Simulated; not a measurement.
# Yb2B2O6, PBE: a self-consistent calculation at fixed positions

Program: an electronic-structure code (development build), plane waves with its own PAW datasets. The cell is strained, with displaced atoms. It was generated, and needn't be a real material.

## Input

Lengths are in Å, energies in eV and positions fractional. Keys for the starting density, mixing and convergence are left out.

```yaml
crystal:
  lattice:
    - [2.348717, 4.416332, 0.076379]
    - [-2.424117, 4.459865, 0.079977]
    - [0.02116, -2.859031, 5.419836]
  atoms:
    - { symbol: Yb, position: [0.992314, 0.995825, 0.98594] }
    - { symbol: Yb, position: [0.514262, 0.468403, 0.515193] }
    - { symbol: B, position: [0.234173, 0.253398, 0.738077] }
    - { symbol: B, position: [0.754085, 0.753187, 0.249643] }
    - { symbol: O, position: [0.546341, 0.255211, 0.767535] }
    - { symbol: O, position: [0.972346, 0.52667, 0.768723] }
    - { symbol: O, position: [0.230152, 0.979186, 0.752129] }
    - { symbol: O, position: [0.480832, 0.764903, 0.279775] }
    - { symbol: O, position: [0.056028, 0.453367, 0.237539] }
    - { symbol: O, position: [0.730187, 0.053014, 0.260923] }
kpoints:
  mp_grid: { grid: [5, 5, 4], shift: [0.0, 0.5, 0.5] }
magnetization:
  spin_polarized: false
scf:
  occupations: { method: fermi_dirac }
  lower_state_search: "off"
hamiltonian:
  pseudopotentials: { kind: paw }
  xc: pbe
basis:
  ecutwfc: 420
```

## Result

- Free energy: -31317.9701 eV per cell, -3131.7970 eV per atom (its zero depends on the PAW datasets)
- Energy extrapolated to zero smearing: -31317.7114 eV per cell
- Valence electrons: 90
- k-points at the start of the run: 50
- Spin: not polarised

Electrons near each atom are the smooth valence density's integral over a sphere (radii in Å: Yb 1.40, B 1.15, O 0.95). The spheres may overlap, only waves up to 11 Å⁻¹ are summed, and the values aren't ionic charges.

| Atom | Electrons |
|---|---|
| Yb 1 | 22.17 |
| Yb 2 | 22.22 |
| B 3 | 5.05 |
| B 4 | 4.71 |
| O 5 | 5.86 |
| O 6 | 5.97 |
| O 7 | 5.85 |
| O 8 | 5.80 |
| O 9 | 5.81 |
| O 10 | 5.86 |

Long-wave Fourier components of the smooth valence density, as the integral over the cell of the density times exp(-iG·r), in electrons:

| h k l | d, Å | Re | Im |
|---|---|---|---|
| 0 0 1 | 5.469 | 0.22 | 3.81 |
| 1 1 -1 | 4.244 | -1.09 | -4.82 |
| 0 1 0 | 4.118 | 0.64 | -4.95 |
| 1 0 0 | 4.059 | 0.11 | 2.57 |
| 1 1 0 | 3.962 | 27.8 | 3.43 |
| 0 1 -1 | 3.735 | 25.9 | 3.42 |
| 1 0 -1 | 3.695 | 29.4 | -2.43 |
| 0 1 1 | 2.973 | 38.2 | 1.82 |
| 1 1 -2 | 2.959 | 38.8 | 2.66 |
| 1 0 1 | 2.949 | 40.2 | 0.61 |
| 0 0 2 | 2.735 | 3.35 | 3.15 |
| 1 1 1 | 2.684 | -0.39 | 4.58 |
| 0 1 -2 | 2.571 | 1.52 | -6.78 |
| 1 0 -2 | 2.560 | 0.72 | -1.34 |

This state isn't known to be the ground state.
